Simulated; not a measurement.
# S3Sb4I4, a composed functional: a self-consistent calculation at fixed positions

Program: an electronic-structure code (development build), plane waves with its own PAW datasets. The cell is a crystal's, with a point defect. It was generated, and needn't be a real material.

## Input

Lengths are in Å, energies in eV and positions fractional. Keys for the starting density, mixing and convergence are left out.

```yaml
crystal:
  lattice:
    - [8.623761, 0.344111, -0.042885]
    - [0.409367, 9.762669, 0.112761]
    - [-0.021013, 0.046444, 3.999117]
  atoms:
    - { symbol: S, position: [0.824442, 0.041009, 0.247657] }
    - { symbol: S, position: [0.170516, 0.940728, 0.760072] }
    - { symbol: S, position: [0.338227, 0.433312, 0.254622] }
    - { symbol: Sb, position: [0.13381, 0.151331, 0.253586] }
    - { symbol: Sb, position: [0.874771, 0.875533, 0.736617] }
    - { symbol: Sb, position: [0.625515, 0.372329, 0.271445] }
    - { symbol: Sb, position: [0.372709, 0.625956, 0.704744] }
    - { symbol: I, position: [0.520212, 0.825481, 0.275096] }
    - { symbol: I, position: [0.47409, 0.173873, 0.758105] }
    - { symbol: I, position: [0.01855, 0.678951, 0.255264] }
    - { symbol: I, position: [0.993328, 0.325025, 0.765064] }
kpoints:
  mp_grid: { grid: [2, 2, 5], shift: [0.5, 0.5, 0.0] }
magnetization:
  spin_polarized: false
scf:
  occupations: { method: fermi_dirac, width: 0.1423 }
  lower_state_search: "off"
hamiltonian:
  pseudopotentials: { kind: paw }
  xc: { exchange: rpbe, correlation: lyp }
total_charge: 2
basis:
  ecutwfc: 420
```

## Result

- Free energy: -58763.8210 eV per cell, -5342.1655 eV per atom (its zero depends on the PAW datasets)
- Energy extrapolated to zero smearing: -58763.6361 eV per cell
- Valence electrons: 144
- k-points at the start of the run: 10
- Spin: not polarised

Electrons near each atom are the smooth valence density's integral over a sphere (radii in Å: S 1.32, Sb 1.40, I 1.40). The spheres may overlap, only waves up to 11 Å⁻¹ are summed, and the values aren't ionic charges.

| Atom | Electrons |
|---|---|
| S 1 | 5.20 |
| S 2 | 5.10 |
| S 3 | 5.21 |
| Sb 4 | 12.78 |
| Sb 5 | 12.87 |
| Sb 6 | 12.74 |
| Sb 7 | 12.72 |
| I 8 | 14.99 |
| I 9 | 14.97 |
| I 10 | 15.04 |
| I 11 | 15.09 |

Long-wave Fourier components of the smooth valence density, as its integral over the cell times exp(-iG·r), in electrons:

| h k l | d, Å | Re | Im |
|---|---|---|---|
| 0 1 0 | 9.736 | 4.54 | -2.99 |
| 1 0 0 | 8.601 | 2.05 | -6.91 |
| 1 1 0 | 6.725 | 2.53 | 6.40 |
| 1 -1 0 | 6.199 | 5.94 | 4.40 |
| 0 2 0 | 4.868 | -26.6 | 5.07 |
| 1 2 0 | 4.394 | -30.6 | 1.61 |
| 2 0 0 | 4.301 | 42.0 | 2.52 |
| 1 -2 0 | 4.095 | 27.4 | 1.60 |
| 2 1 0 | 4.059 | -21.3 | 0.67 |
| 0 0 1 | 3.998 | -5.93 | -4.07 |
| 2 -1 0 | 3.820 | 15.0 | -2.04 |
| 0 1 1 | 3.730 | 10.5 | -0.56 |
| 0 1 -1 | 3.668 | -7.20 | -9.12 |
| 1 0 -1 | 3.642 | 0.26 | -2.23 |

This state isn't known to be the ground state.
